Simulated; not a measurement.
# F6PdZn, r2SCAN: a self-consistent calculation at fixed positions

Program: an electronic-structure code (development build), plane waves with its own PAW datasets. The cell is strained, with displaced atoms. It was generated, and needn't be a real material.

## Input

Lengths are in Å, energies in eV and positions fractional. Keys for the starting density, mixing and convergence are left out.

```yaml
crystal:
  lattice:
    - [2.468237, 4.22691, 0.004173]
    - [-2.472387, 4.229306, 0.00838]
    - [-0.002495, -2.812058, 4.539026]
  atoms:
    - { symbol: F, position: [0.223112, 0.65088, 0.769445] }
    - { symbol: F, position: [0.889414, 0.255807, 0.772238] }
    - { symbol: F, position: [0.63083, 0.914797, 0.792797] }
    - { symbol: F, position: [0.757162, 0.324626, 0.185299] }
    - { symbol: F, position: [0.126491, 0.742616, 0.245364] }
    - { symbol: F, position: [0.37149, 0.102191, 0.247248] }
    - { symbol: Pd, position: [0.982543, 0.996556, 0.989663] }
    - { symbol: Zn, position: [0.461157, 0.500793, 0.479726] }
kpoints:
  mp_grid: { grid: [5, 5, 4], shift: [0.0, 0.5, 0.0] }
magnetization:
  spin_polarized: false
scf:
  occupations: { method: fermi_dirac }
  lower_state_search: "off"
hamiltonian:
  pseudopotentials: { kind: paw }
  xc: r2scan
basis:
  ecutwfc: 500
```

## Result

- Free energy: -15164.9416 eV per cell, -1895.6177 eV per atom (its zero depends on the PAW datasets)
- Energy extrapolated to zero smearing: -15164.9416 eV per cell
- Valence electrons: 72
- k-points at the start of the run: 51
- Spin: not polarised

Electrons near each atom are the smooth valence density's integral over a sphere (radii in Å: F 0.96, Pd 1.40, Zn 1.40). The spheres may overlap, only waves up to 11 Å⁻¹ are summed, and the values aren't ionic charges.

| Atom | Electrons |
|---|---|
| F 1 | 6.87 |
| F 2 | 6.75 |
| F 3 | 6.88 |
| F 4 | 6.99 |
| F 5 | 6.80 |
| F 6 | 6.78 |
| Pd 7 | 19.87 |
| Zn 8 | 11.71 |

Long-wave Fourier components of the smooth valence density, as its integral over the cell times exp(-iG·r), in electrons:

| h k l | d, Å | Re | Im |
|---|---|---|---|
| 0 0 1 | 4.543 | 10.6 | -0.16 |
| 0 1 0 | 4.076 | 7.43 | -0.70 |
| 1 0 0 | 4.070 | 6.18 | -1.19 |
| 1 1 -1 | 4.035 | 6.21 | -0.28 |
| 1 0 -1 | 3.615 | 26.7 | 3.41 |
| 0 1 -1 | 3.612 | 25.9 | -2.38 |
| 1 1 0 | 3.598 | 26.7 | 5.49 |
| 0 1 1 | 2.667 | 14.1 | -0.02 |
| 1 0 1 | 2.662 | 12.7 | 8.47 |
| 1 1 -2 | 2.649 | 16.4 | 1.83 |
| 1 -1 0 | 2.470 | -0.38 | 3.12 |
| 1 2 -1 | 2.449 | 6.77 | 1.55 |
| 2 1 -1 | 2.447 | 3.51 | 3.56 |
| 1 0 -2 | 2.297 | -1.65 | 2.67 |

This state isn't known to be the ground state.
